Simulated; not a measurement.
# Bi8Pb4CdS18, revPBE: a self-consistent calculation at fixed positions

Program: an electronic-structure code (development build), plane waves with its own PAW datasets. The cell is a crystal's, with a point defect. It was generated, and needn't be a real material.

## Input

Lengths are in Å, energies in eV and positions fractional. Keys for the starting density, mixing and convergence are left out.

```yaml
crystal:
  lattice:
    - [-0.010413, 7.92659, 0.0003]
    - [6.601385, -1.990187, 0.026348]
    - [2.545326, -0.00393, -15.003841]
  atoms:
    - { symbol: Bi, position: [0.370138, 0.487141, 0.870648] }
    - { symbol: Bi, position: [0.884467, 0.490249, 0.87909] }
    - { symbol: Bi, position: [0.109705, 0.481884, 0.129452] }
    - { symbol: Bi, position: [0.670251, 0.524484, 0.13715] }
    - { symbol: Bi, position: [0.167397, 0.666243, 0.559585] }
    - { symbol: Bi, position: [0.656177, 0.671165, 0.584121] }
    - { symbol: Bi, position: [0.324509, 0.301332, 0.440049] }
    - { symbol: Bi, position: [0.86651, 0.320851, 0.417793] }
    - { symbol: Pb, position: [0.994625, 0.070044, 0.693802] }
    - { symbol: Pb, position: [0.536706, 0.079432, 0.703247] }
    - { symbol: Pb, position: [0.467608, 0.913396, 0.318668] }
    - { symbol: Pb, position: [0.976499, 0.928452, 0.302885] }
    - { symbol: Cd, position: [0.023667, 0.03327, 0.994155] }
    - { symbol: S, position: [0.31001, 0.27897, 0.042861] }
    - { symbol: S, position: [0.80176, 0.24611, 0.03833] }
    - { symbol: S, position: [0.20719, 0.737425, 0.96607] }
    - { symbol: S, position: [0.676143, 0.720947, 0.96306] }
    - { symbol: S, position: [0.069294, 0.263079, 0.80516] }
    - { symbol: S, position: [0.55291, 0.218797, 0.856127] }
    - { symbol: S, position: [0.447259, 0.775588, 0.154325] }
    - { symbol: S, position: [0.95637, 0.787241, 0.183425] }
    - { symbol: S, position: [0.978095, 0.014461, 0.509063] }
    - { symbol: S, position: [0.462479, 0.953517, 0.507031] }
    - { symbol: S, position: [0.339746, 0.389277, 0.606931] }
    - { symbol: S, position: [0.810366, 0.423837, 0.597514] }
    - { symbol: S, position: [0.147589, 0.579386, 0.374816] }
    - { symbol: S, position: [0.648313, 0.562093, 0.397599] }
    - { symbol: S, position: [0.206637, 0.825194, 0.716872] }
    - { symbol: S, position: [0.69768, 0.835608, 0.708729] }
    - { symbol: S, position: [0.304252, 0.199557, 0.26355] }
    - { symbol: S, position: [0.776563, 0.194812, 0.252615] }
kpoints:
  mp_grid: { grid: [3, 3, 2], shift: [0.5, 0.5, 0.0] }
magnetization:
  spin_polarized: false
scf:
  occupations: { method: methfessel_paxton, width: 0.2002 }
  lower_state_search: "off"
hamiltonian:
  pseudopotentials: { kind: paw }
  xc: revpbe
total_charge: -1
basis:
  ecutwfc: 420
```

## Result

- Free energy: -171466.6939 eV per cell, -5531.1837 eV per atom (its zero depends on the PAW datasets)
- Energy extrapolated to zero smearing: -171466.6894 eV per cell
- Valence electrons: 305
- k-points at the start of the run: 10
- Spin: not polarised

Electrons near each atom are the smooth valence density's integral over a sphere (radii in Å: Bi 1.40, Pb 1.40, Cd 1.40, S 1.32). The spheres may overlap, only waves up to 11 Å⁻¹ are summed, and the values aren't ionic charges.

| Atom | Electrons |
|---|---|
| Bi 1 | 12.63 |
| Bi 2 | 12.62 |
| Bi 3 | 12.59 |
| Bi 4 | 12.61 |
| Bi 5 | 12.71 |
| Bi 6 | 12.98 |
| Bi 7 | 12.69 |
| Bi 8 | 12.79 |
| Pb 9 | 12.22 |
| Pb 10 | 12.11 |
| Pb 11 | 11.96 |
| Pb 12 | 12.23 |
| Cd 13 | 18.53 |
| S 14 | 5.20 |
| S 15 | 5.20 |
| S 16 | 5.16 |
| S 17 | 5.16 |
| S 18 | 5.49 |
| S 19 | 5.27 |
| S 20 | 5.16 |
| S 21 | 5.60 |
| S 22 | 5.28 |
| S 23 | 5.32 |
| S 24 | 5.36 |
| S 25 | 5.45 |
| S 26 | 5.41 |
| S 27 | 5.30 |
| S 28 | 5.29 |
| S 29 | 5.71 |
| S 30 | 5.27 |
| S 31 | 5.29 |

Long-wave Fourier components of the smooth valence density, as its integral over the cell times exp(-iG·r), in electrons:

| h k l | d, Å | Re | Im |
|---|---|---|---|
| 0 0 1 | 15.014 | -10.4 | -0.45 |
| 1 0 0 | 7.578 | 22.0 | -1.30 |
| 0 0 2 | 7.507 | 14.0 | -1.96 |
| 1 0 1 | 6.898 | 17.5 | -4.68 |
| 1 0 -1 | 6.639 | 18.0 | 6.74 |
| 0 1 0 | 6.510 | -11.3 | -6.83 |
| 0 1 1 | 6.364 | -6.56 | -3.09 |
| 1 -1 0 | 5.861 | 14.7 | 6.85 |
| 1 -1 -1 | 5.676 | 18.1 | -4.50 |
| 0 1 -1 | 5.646 | -12.6 | -7.59 |
| 1 0 2 | 5.464 | 21.8 | -8.47 |
| 0 1 2 | 5.372 | -2.56 | -2.72 |
| 1 -1 1 | 5.266 | 9.39 | 1.60 |
| 1 0 -2 | 5.211 | 6.60 | -9.23 |

This state isn't known to be the ground state.
